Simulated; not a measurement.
# F6Be2KCr, a composed functional: a self-consistent calculation at fixed positions

Program: an electronic-structure code (development build), plane waves with its own PAW datasets. The cell is a known structure type with other elements put in, at an estimated volume. It was generated, and needn't be a real material.

## Input

Lengths are in Å, energies in eV and positions fractional. Keys for the starting density, mixing and convergence are left out.

```yaml
crystal:
  lattice:
    - [0.0, 3.821668, 3.821668]
    - [3.821668, 0.0, 3.821668]
    - [3.821668, 3.821668, 0.0]
  atoms:
    - { symbol: F, position: [0.78, 0.22, 0.22] }
    - { symbol: F, position: [0.22, 0.78, 0.22] }
    - { symbol: F, position: [0.22, 0.78, 0.78] }
    - { symbol: F, position: [0.78, 0.22, 0.78] }
    - { symbol: F, position: [0.22, 0.22, 0.78] }
    - { symbol: F, position: [0.78, 0.78, 0.22] }
    - { symbol: Be, position: [0.25, 0.25, 0.25] }
    - { symbol: Be, position: [0.75, 0.75, 0.75] }
    - { symbol: K, position: [0.5, 0.5, 0.5] }
    - { symbol: Cr, position: [0.0, 0.0, 0.0] }
kpoints:
  mp_grid: { grid: [2, 2, 2], shift: [0, 0, 0] }
magnetization:
  spin_polarized: false
scf:
  occupations: { method: fermi_dirac, width: 0.0307 }
hamiltonian:
  pseudopotentials: { kind: paw }
  xc: { preset: r2scan0, exx: 0.147 }
basis:
  ecutwfc: 500
```

## Result

The hybrid ran on the mesh above. Its free energy and density were then corrected to a 4×4×4 mesh, by adding the change that an r2SCAN run showed between the two meshes.

- Free energy: -9959.0903 eV per cell, -995.9090 eV per atom (its zero depends on the PAW datasets)
- Valence electrons: 69
- k-points at the start of the run: 3
- Spin: not polarised

Electrons near each atom are the smooth valence density's integral over a sphere (radii in Å: F 0.96, Be 1.31, K 1.40, Cr 1.40). The spheres may overlap, only waves up to 11 Å⁻¹ are summed, and the values aren't ionic charges.

| Atom | Electrons |
|---|---|
| F 1 | 6.88 |
| F 2 | 6.88 |
| F 3 | 6.88 |
| F 4 | 6.88 |
| F 5 | 6.88 |
| F 6 | 6.88 |
| Be 7 | 1.02 |
| Be 8 | 1.02 |
| K 9 | 8.53 |
| Cr 10 | 18.41 |

Long-wave Fourier components of the smooth valence density, as its integral over the cell times exp(-iG·r), in electrons:

| h k l | d, Å | Re | Im |
|---|---|---|---|
| 1 1 1 | 4.413 | 11.5 | 0.00 |
| 0 1 0 | 4.413 | 11.5 | 0.00 |
| 1 0 0 | 4.413 | 11.5 | 0.00 |
| 0 0 1 | 4.413 | 11.5 | 0.00 |
| 0 1 1 | 3.822 | 28.2 | 0.00 |
| 1 0 1 | 3.822 | 28.2 | 0.00 |
| 1 1 0 | 3.822 | 28.2 | 0.00 |
| 1 1 2 | 2.702 | 4.78 | 0.00 |
| 1 2 1 | 2.702 | 4.78 | 0.00 |
| 1 -1 0 | 2.702 | 4.78 | 0.00 |
| 2 1 1 | 2.702 | 4.78 | 0.00 |
| 0 1 -1 | 2.702 | 4.78 | 0.00 |
| 1 0 -1 | 2.702 | 4.78 | 0.00 |
| 0 1 2 | 2.305 | 2.31 | 0.00 |

This state isn't known to be the ground state.
